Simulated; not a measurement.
# Se4As4Nd4, PBE: a self-consistent calculation at fixed positions

Program: an electronic-structure code (development build), plane waves with its own PAW datasets. The cell is strained, with displaced atoms. It was generated, and needn't be a real material.

## Input

Lengths are in Å, energies in eV and positions fractional. Keys for the starting density, mixing and convergence are left out.

```yaml
crystal:
  lattice:
    - [3.962943, 0.011591, -0.064415]
    - [0.011593, 4.10089, 0.037349]
    - [-0.281629, 0.163272, 17.744343]
  atoms:
    - { symbol: Se, position: [0.247, 0.73179, 0.185557] }
    - { symbol: Se, position: [0.247763, 0.740409, 0.686602] }
    - { symbol: Se, position: [0.747918, 0.23334, 0.81229] }
    - { symbol: Se, position: [0.749831, 0.196482, 0.318678] }
    - { symbol: As, position: [0.24708, 0.292304, 0.012623] }
    - { symbol: As, position: [0.247486, 0.232212, 0.498831] }
    - { symbol: As, position: [0.775448, 0.735672, 0.996207] }
    - { symbol: As, position: [0.742947, 0.776613, 0.498053] }
    - { symbol: Nd, position: [0.245416, 0.749529, 0.36179] }
    - { symbol: Nd, position: [0.260759, 0.719713, 0.85701] }
    - { symbol: Nd, position: [0.752457, 0.248615, 0.640965] }
    - { symbol: Nd, position: [0.722652, 0.270897, 0.139928] }
kpoints:
  mp_grid: { grid: [5, 5, 1], shift: [0.5, 0.5, 0.5] }
magnetization:
  spin_polarized: false
scf:
  occupations: { method: fermi_dirac }
  lower_state_search: "off"
hamiltonian:
  pseudopotentials: { kind: paw }
  xc: pbe
basis:
  ecutwfc: 420
```

## Result

- Free energy: -70635.3800 eV per cell, -5886.2817 eV per atom (its zero depends on the PAW datasets)
- Energy extrapolated to zero smearing: -70634.1951 eV per cell
- Valence electrons: 180
- k-points at the start of the run: 13
- Spin: not polarised

Electrons near each atom are the smooth valence density's integral over a sphere (radii in Å: Se 1.40, As 1.40, Nd 1.40). The spheres may overlap, only waves up to 11 Å⁻¹ are summed, and the values aren't ionic charges.

| Atom | Electrons |
|---|---|
| Se 1 | 15.11 |
| Se 2 | 15.11 |
| Se 3 | 15.12 |
| Se 4 | 15.12 |
| As 5 | 13.96 |
| As 6 | 13.92 |
| As 7 | 13.92 |
| As 8 | 13.92 |
| Nd 9 | 11.54 |
| Nd 10 | 11.50 |
| Nd 11 | 11.49 |
| Nd 12 | 11.54 |

Long-wave Fourier components of the smooth valence density, as its integral over the cell times exp(-iG·r), in electrons:

| h k l | d, Å | Re | Im |
|---|---|---|---|
| 0 0 1 | 17.735 | -0.79 | -0.50 |
| 0 0 2 | 8.868 | 5.05 | -0.64 |
| 0 0 3 | 5.912 | -0.30 | -5.96 |
| 0 0 4 | 4.434 | 10.2 | -1.61 |
| 0 1 0 | 4.100 | -0.36 | 0.88 |
| 0 1 1 | 4.011 | -11.1 | -1.72 |
| 0 1 -1 | 3.979 | -10.4 | 2.52 |
| 1 0 0 | 3.961 | 0.28 | -0.26 |
| 1 0 -1 | 3.893 | 2.11 | -0.88 |
| 1 0 1 | 3.840 | -0.48 | -0.01 |
| 0 1 2 | 3.748 | -1.67 | 5.12 |
| 0 1 -2 | 3.696 | -3.23 | -5.95 |
| 1 0 -2 | 3.661 | 8.20 | -0.19 |
| 1 0 2 | 3.574 | -4.85 | 0.94 |

This state isn't known to be the ground state.
